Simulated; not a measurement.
# Pd4Sm4Bi2, PBE: a self-consistent calculation at fixed positions

Program: an electronic-structure code (development build), plane waves with its own PAW datasets. The cell is a known structure type with other elements put in, then strained and with its atoms displaced. It was generated, and needn't be a real material.

## Input

Lengths are in Å, energies in eV and positions fractional. Keys for the starting density, mixing and convergence are left out.

```yaml
crystal:
  lattice:
    - [7.913296, 0.027766, 0.011578]
    - [0.027766, 7.941023, -0.020494]
    - [0.005572, -0.009864, 3.819063]
  atoms:
    - { symbol: Pd, position: [0.384562, 0.867907, 0.01609] }
    - { symbol: Pd, position: [0.1239, 0.384618, 0.000551] }
    - { symbol: Pd, position: [0.610889, 0.119956, 0.019583] }
    - { symbol: Pd, position: [0.872746, 0.628392, 0.000584] }
    - { symbol: Sm, position: [0.18899, 0.67741, 0.504667] }
    - { symbol: Sm, position: [0.315088, 0.183378, 0.511923] }
    - { symbol: Sm, position: [0.83023, 0.326571, 0.51886] }
    - { symbol: Sm, position: [0.68289, 0.820765, 0.509719] }
    - { symbol: Bi, position: [0.007071, 0.001926, 0.011953] }
    - { symbol: Bi, position: [0.510135, 0.505119, 0.011186] }
kpoints:
  mp_grid: { grid: [3, 3, 5], shift: [0.0, 0.5, 0.0] }
magnetization:
  spin_polarized: false
scf:
  occupations: { method: fermi_dirac }
  lower_state_search: "off"
hamiltonian:
  pseudopotentials: { kind: paw }
  xc: pbe
basis:
  ecutwfc: 420
```

## Result

- Free energy: -85653.0137 eV per cell, -8565.3014 eV per atom (its zero depends on the PAW datasets)
- Energy extrapolated to zero smearing: -85651.4042 eV per cell
- Valence electrons: 166
- k-points at the start of the run: 23
- Spin: not polarised

Electrons near each atom are the smooth valence density's integral over a sphere (radii in Å: Pd 1.40, Sm 1.40, Bi 1.40). The spheres may overlap, only waves up to 11 Å⁻¹ are summed, and the values aren't ionic charges.

| Atom | Electrons |
|---|---|
| Pd 1 | 17.33 |
| Pd 2 | 17.34 |
| Pd 3 | 17.29 |
| Pd 4 | 17.33 |
| Sm 5 | 13.72 |
| Sm 6 | 13.72 |
| Sm 7 | 13.70 |
| Sm 8 | 13.74 |
| Bi 9 | 12.88 |
| Bi 10 | 12.89 |

Long-wave Fourier components of the smooth valence density, as its integral over the cell times exp(-iG·r), in electrons:

| h k l | d, Å | Re | Im |
|---|---|---|---|
| 0 1 0 | 7.941 | -1.56 | 2.18 |
| 1 0 0 | 7.913 | -1.06 | -0.67 |
| 1 1 0 | 5.625 | -19.5 | -2.00 |
| 1 -1 0 | 5.586 | -16.3 | 1.53 |
| 0 2 0 | 3.970 | -5.94 | -0.34 |
| 2 0 0 | 3.957 | -4.12 | -0.63 |
| 0 0 1 | 3.819 | 32.1 | -1.59 |
| 1 2 0 | 3.559 | 8.36 | 2.61 |
| 2 1 0 | 3.551 | -6.48 | -2.79 |
| 1 -2 0 | 3.539 | -5.96 | -0.51 |
| 2 -1 0 | 3.531 | 12.3 | 1.50 |
| 0 1 -1 | 3.449 | -0.73 | 3.70 |
| 1 0 1 | 3.443 | -2.17 | 2.90 |
| 1 0 -1 | 3.435 | -1.25 | -1.54 |

This state isn't known to be the ground state.
